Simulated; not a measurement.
# Si4Hf4, a composed functional: a self-consistent calculation at fixed positions

Program: an electronic-structure code (development build), plane waves with its own PAW datasets. The cell is strained, with displaced atoms. It was generated, and needn't be a real material.

## Input

Lengths are in Å, energies in eV and positions fractional. Keys for the starting density, mixing and convergence are left out.

```yaml
crystal:
  lattice:
    - [6.919469, -0.018282, -0.077602]
    - [-0.01001, 3.778846, 0.047379]
    - [-0.058835, 0.065604, 5.258268]
  atoms:
    - { symbol: Si, position: [0.026106, 0.229776, 0.670929] }
    - { symbol: Si, position: [0.506592, 0.710502, 0.205087] }
    - { symbol: Si, position: [0.507174, 0.255365, 0.849964] }
    - { symbol: Si, position: [0.971013, 0.707895, 0.391017] }
    - { symbol: Hf, position: [0.22384, 0.255788, 0.09876] }
    - { symbol: Hf, position: [0.329033, 0.812579, 0.635149] }
    - { symbol: Hf, position: [0.682068, 0.259939, 0.393311] }
    - { symbol: Hf, position: [0.808296, 0.773304, 0.861502] }
kpoints:
  mp_grid: { grid: [3, 5, 4], shift: [0.0, 0.5, 0.0] }
magnetization:
  spin_polarized: false
scf:
  occupations: { method: fermi_dirac }
  lower_state_search: "off"
hamiltonian:
  pseudopotentials: { kind: paw }
  xc:
    exchange: { pbe: { weight: 1.0, kappa: 0.633, mu: 0.1473 } }
    correlation: { pbe: { weight: 1.0, beta: 0.0416 } }
basis:
  ecutwfc: 420
```

## Result

- Free energy: -65039.9177 eV per cell, -8129.9897 eV per atom (its zero depends on the PAW datasets)
- Energy extrapolated to zero smearing: -65039.8732 eV per cell
- Valence electrons: 120
- k-points at the start of the run: 31
- Spin: not polarised

Electrons near each atom are the smooth valence density's integral over a sphere (radii in Å: Si 1.40, Hf 1.40). The spheres may overlap, only waves up to 11 Å⁻¹ are summed, and the values aren't ionic charges.

| Atom | Electrons |
|---|---|
| Si 1 | 3.87 |
| Si 2 | 3.94 |
| Si 3 | 4.02 |
| Si 4 | 3.66 |
| Hf 5 | 24.17 |
| Hf 6 | 24.28 |
| Hf 7 | 24.36 |
| Hf 8 | 24.12 |

Long-wave Fourier components of the smooth valence density, as its integral over the cell times exp(-iG·r), in electrons:

| h k l | d, Å | Re | Im |
|---|---|---|---|
| 1 0 0 | 6.918 | -8.93 | -0.20 |
| 0 0 1 | 5.256 | -0.73 | 7.30 |
| 1 0 -1 | 4.231 | 17.2 | -9.58 |
| 1 0 1 | 4.141 | 15.8 | -4.53 |
| 0 1 0 | 3.778 | 7.80 | -1.84 |
| 2 0 0 | 3.459 | -48.8 | 8.00 |
| 1 -1 0 | 3.323 | 2.11 | -7.36 |
| 1 1 0 | 3.309 | -5.75 | -1.21 |
| 0 1 1 | 3.105 | -45.6 | 8.05 |
| 0 1 -1 | 3.032 | 40.3 | -9.53 |
| 2 0 -1 | 2.920 | 23.4 | 3.63 |
| 2 0 1 | 2.860 | -36.4 | 3.07 |
| 1 -1 -1 | 2.851 | 47.9 | 5.77 |
| 1 1 1 | 2.814 | -35.8 | 4.28 |

This state isn't known to be the ground state.
